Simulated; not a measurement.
# H3TaRb, PBE: a self-consistent calculation at fixed positions

Program: an electronic-structure code (development build), plane waves with its own PAW datasets. The cell is a known structure type with other elements put in, then strained and with its atoms displaced. It was generated, and needn't be a real material.

## Input

Lengths are in Å, energies in eV and positions fractional. Keys for the starting density, mixing and convergence are left out.

```yaml
crystal:
  lattice:
    - [4.027036, -0.003887, -0.010902]
    - [-0.003887, 4.031501, -0.002862]
    - [-0.010902, -0.002862, 4.084172]
  atoms:
    - { symbol: H, position: [0.003679, 0.506742, 0.510773] }
    - { symbol: H, position: [0.509605, 0.013409, 0.483837] }
    - { symbol: H, position: [0.492198, 0.484457, 0.999054] }
    - { symbol: Ta, position: [0.506546, 0.517272, 0.503674] }
    - { symbol: Rb, position: [0.008111, 0.023007, 0.017876] }
kpoints:
  mp_grid: { grid: [5, 5, 5], shift: [0.0, 0.0, 0.0] }
magnetization:
  spin_polarized: false
scf:
  occupations: { method: fermi_dirac }
  lower_state_search: "off"
hamiltonian:
  pseudopotentials: { kind: paw }
  xc: pbe
basis:
  ecutwfc: 420
```

## Result

- Free energy: -13244.8749 eV per cell, -2648.9750 eV per atom (its zero depends on the PAW datasets)
- Energy extrapolated to zero smearing: -13244.7917 eV per cell
- Valence electrons: 25
- k-points at the start of the run: 63
- Spin: not polarised

Electrons near each atom are the smooth valence density's integral over a sphere (radii in Å: H 0.66, Ta 1.40, Rb 1.40). The spheres may overlap, only waves up to 11 Å⁻¹ are summed, and the values aren't ionic charges.

| Atom | Electrons |
|---|---|
| H 1 | 0.68 |
| H 2 | 0.68 |
| H 3 | 0.67 |
| Ta 4 | 11.01 |
| Rb 5 | 7.57 |

Long-wave Fourier components of the smooth valence density, as its integral over the cell times exp(-iG·r), in electrons:

| h k l | d, Å | Re | Im |
|---|---|---|---|
| 0 0 1 | 4.084 | -3.82 | -0.46 |
| 0 1 0 | 4.032 | -3.76 | 0.00 |
| 1 0 0 | 4.027 | -3.75 | 0.06 |
| 1 0 -1 | 2.875 | 9.38 | -0.04 |
| 0 1 -1 | 2.871 | 9.37 | -0.57 |
| 0 1 1 | 2.867 | 9.18 | -1.96 |
| 1 0 1 | 2.860 | 9.27 | -0.98 |
| 1 -1 0 | 2.852 | 9.26 | 0.71 |
| 1 1 0 | 2.846 | 9.13 | -1.42 |
| 1 -1 -1 | 2.341 | -0.23 | 0.12 |
| 1 1 -1 | 2.341 | -0.17 | 0.30 |
| 1 -1 1 | 2.335 | -0.18 | -0.23 |
| 1 1 1 | 2.330 | -0.25 | -0.04 |
| 0 0 2 | 2.042 | 7.00 | -0.56 |

This state isn't known to be the ground state.
